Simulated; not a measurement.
# O7SrAl2B2, revPBE: a self-consistent calculation at fixed positions

Program: an electronic-structure code (development build), plane waves with its own PAW datasets. The cell is strained, with displaced atoms. It was generated, and needn't be a real material.

## Input

Lengths are in Å, energies in eV and positions fractional. Keys for the starting density, mixing and convergence are left out.

```yaml
crystal:
  lattice:
    - [2.716346, 4.48928, 0.082526]
    - [-2.25593, 4.223458, 0.127566]
    - [-0.226751, -2.706893, 7.994252]
  atoms:
    - { symbol: O, position: [0.503993, 0.48384, 0.500806] }
    - { symbol: O, position: [0.291215, 0.960587, 0.794558] }
    - { symbol: O, position: [0.549904, 0.298804, 0.795181] }
    - { symbol: O, position: [0.963414, 0.490391, 0.790086] }
    - { symbol: O, position: [0.497374, 0.028317, 0.200196] }
    - { symbol: O, position: [0.078419, 0.675146, 0.213779] }
    - { symbol: O, position: [0.65677, 0.469474, 0.207511] }
    - { symbol: Sr, position: [0.002756, 0.006916, 0.994499] }
    - { symbol: Al, position: [0.575161, 0.561202, 0.710037] }
    - { symbol: Al, position: [0.42183, 0.432803, 0.298394] }
    - { symbol: B, position: [0.766921, 0.717684, 0.209654] }
    - { symbol: B, position: [0.293057, 0.258834, 0.80091] }
kpoints:
  mp_grid: { grid: [4, 5, 3], shift: [0.0, 0.5, 0.0] }
magnetization:
  spin_polarized: false
scf:
  occupations: { method: methfessel_paxton, width: 0.086 }
  lower_state_search: "off"
hamiltonian:
  pseudopotentials: { kind: paw }
  xc: revpbe
basis:
  ecutwfc: 420
```

## Result

- Free energy: -8936.1022 eV per cell, -744.6752 eV per atom (its zero depends on the PAW datasets)
- Energy extrapolated to zero smearing: -8936.1022 eV per cell
- Valence electrons: 64
- k-points at the start of the run: 31
- Spin: not polarised

Electrons near each atom are the smooth valence density's integral over a sphere (radii in Å: O 0.95, Sr 1.40, Al 1.40, B 1.15). The spheres may overlap, only waves up to 11 Å⁻¹ are summed, and the values aren't ionic charges.

| Atom | Electrons |
|---|---|
| O 1 | 5.91 |
| O 2 | 5.89 |
| O 3 | 5.92 |
| O 4 | 5.82 |
| O 5 | 5.88 |
| O 6 | 5.88 |
| O 7 | 5.83 |
| Sr 8 | 8.04 |
| Al 9 | 4.48 |
| Al 10 | 5.36 |
| B 11 | 3.90 |
| B 12 | 4.32 |

Long-wave Fourier components of the smooth valence density, as its integral over the cell times exp(-iG·r), in electrons:

| h k l | d, Å | Re | Im |
|---|---|---|---|
| 0 0 1 | 8.056 | 12.1 | 0.26 |
| 1 0 0 | 4.439 | -6.21 | -0.38 |
| 1 1 -1 | 4.229 | -7.11 | -0.51 |
| 1 0 -1 | 4.218 | 4.21 | -2.24 |
| 1 1 0 | 4.146 | 6.44 | 0.28 |
| 0 1 0 | 4.084 | -5.50 | -2.20 |
| 0 0 2 | 4.028 | -19.8 | 0.71 |
| 0 1 -1 | 3.845 | 2.27 | -1.44 |
| 1 0 1 | 3.625 | 15.0 | 1.42 |
| 0 1 1 | 3.469 | 18.3 | 0.59 |
| 1 1 -2 | 3.441 | 13.3 | -0.69 |
| 1 1 1 | 3.310 | 3.11 | -1.20 |
| 1 0 -2 | 3.288 | 0.69 | -1.29 |
| 0 1 -2 | 3.070 | 0.37 | -0.40 |

This state isn't known to be the ground state.
